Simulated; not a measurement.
# YNb6Sn6, r2SCAN: a self-consistent calculation at fixed positions

Program: an electronic-structure code (development build), plane waves with its own PAW datasets. The cell is strained, with displaced atoms. It was generated, and needn't be a real material.

## Input

Lengths are in Å, energies in eV and positions fractional. Keys for the starting density, mixing and convergence are left out.

```yaml
crystal:
  lattice:
    - [2.853018, 4.83921, -0.092643]
    - [-2.909349, 4.871733, 0.049881]
    - [-0.235489, -0.040793, 9.394628]
  atoms:
    - { symbol: "Y", position: [0.006093, 0.999163, 0.498313] }
    - { symbol: Nb, position: [0.494769, 0.507782, 0.256496] }
    - { symbol: Nb, position: [0.519111, 0.003892, 0.244366] }
    - { symbol: Nb, position: [0.005419, 0.500208, 0.251508] }
    - { symbol: Nb, position: [0.000371, 0.50868, 0.752249] }
    - { symbol: Nb, position: [0.497756, 0.017239, 0.752457] }
    - { symbol: Nb, position: [0.511139, 0.484153, 0.751087] }
    - { symbol: Sn, position: [0.003653, 0.995219, 0.169574] }
    - { symbol: Sn, position: [0.006837, 0.002207, 0.828346] }
    - { symbol: Sn, position: [0.65333, 0.684147, 0.002078] }
    - { symbol: Sn, position: [0.34005, 0.327993, 0.00203] }
    - { symbol: Sn, position: [0.661374, 0.682537, 0.494254] }
    - { symbol: Sn, position: [0.332194, 0.33572, 0.497772] }
kpoints:
  mp_grid: { grid: [4, 4, 2], shift: [0.5, 0.5, 0.5] }
magnetization:
  spin_polarized: false
scf:
  occupations: { method: fermi_dirac }
  lower_state_search: "off"
hamiltonian:
  pseudopotentials: { kind: paw }
  xc: r2scan
basis:
  ecutwfc: 500
```

## Result

- Free energy: -67477.0818 eV per cell, -5190.5448 eV per atom (its zero depends on the PAW datasets)
- Energy extrapolated to zero smearing: -67477.0161 eV per cell
- Valence electrons: 173
- k-points at the start of the run: 16
- Spin: not polarised

Electrons near each atom are the smooth valence density's integral over a sphere (radii in Å: Y 1.40, Nb 1.40, Sn 1.40). The spheres may overlap, only waves up to 11 Å⁻¹ are summed, and the values aren't ionic charges.

| Atom | Electrons |
|---|---|
| Y 1 | 8.86 |
| Nb 2 | 11.52 |
| Nb 3 | 11.53 |
| Nb 4 | 11.49 |
| Nb 5 | 11.45 |
| Nb 6 | 11.50 |
| Nb 7 | 11.50 |
| Sn 8 | 12.46 |
| Sn 9 | 12.46 |
| Sn 10 | 12.49 |
| Sn 11 | 12.53 |
| Sn 12 | 12.58 |
| Sn 13 | 12.60 |

Long-wave Fourier components of the smooth valence density, as its integral over the cell times exp(-iG·r), in electrons:

| h k l | d, Å | Re | Im |
|---|---|---|---|
| 0 0 1 | 9.386 | 2.78 | -1.01 |
| 0 1 0 | 4.978 | -9.76 | -0.11 |
| 1 0 0 | 4.926 | -13.3 | -0.46 |
| 1 1 0 | 4.855 | -12.5 | 3.27 |
| 0 0 2 | 4.693 | -19.2 | 1.56 |
| 0 1 1 | 4.469 | 6.38 | 0.13 |
| 1 0 -1 | 4.450 | 1.32 | -0.36 |
| 0 1 -1 | 4.329 | 1.66 | -0.55 |
| 1 1 -1 | 4.329 | 2.00 | -0.51 |
| 1 1 1 | 4.296 | 2.48 | 0.20 |
| 1 0 1 | 4.280 | 2.09 | 0.35 |
| 0 1 2 | 3.482 | -4.63 | 0.10 |
| 1 0 -2 | 3.481 | -7.59 | -0.87 |
| 1 1 -2 | 3.390 | -8.00 | -2.53 |

This state isn't known to be the ground state.
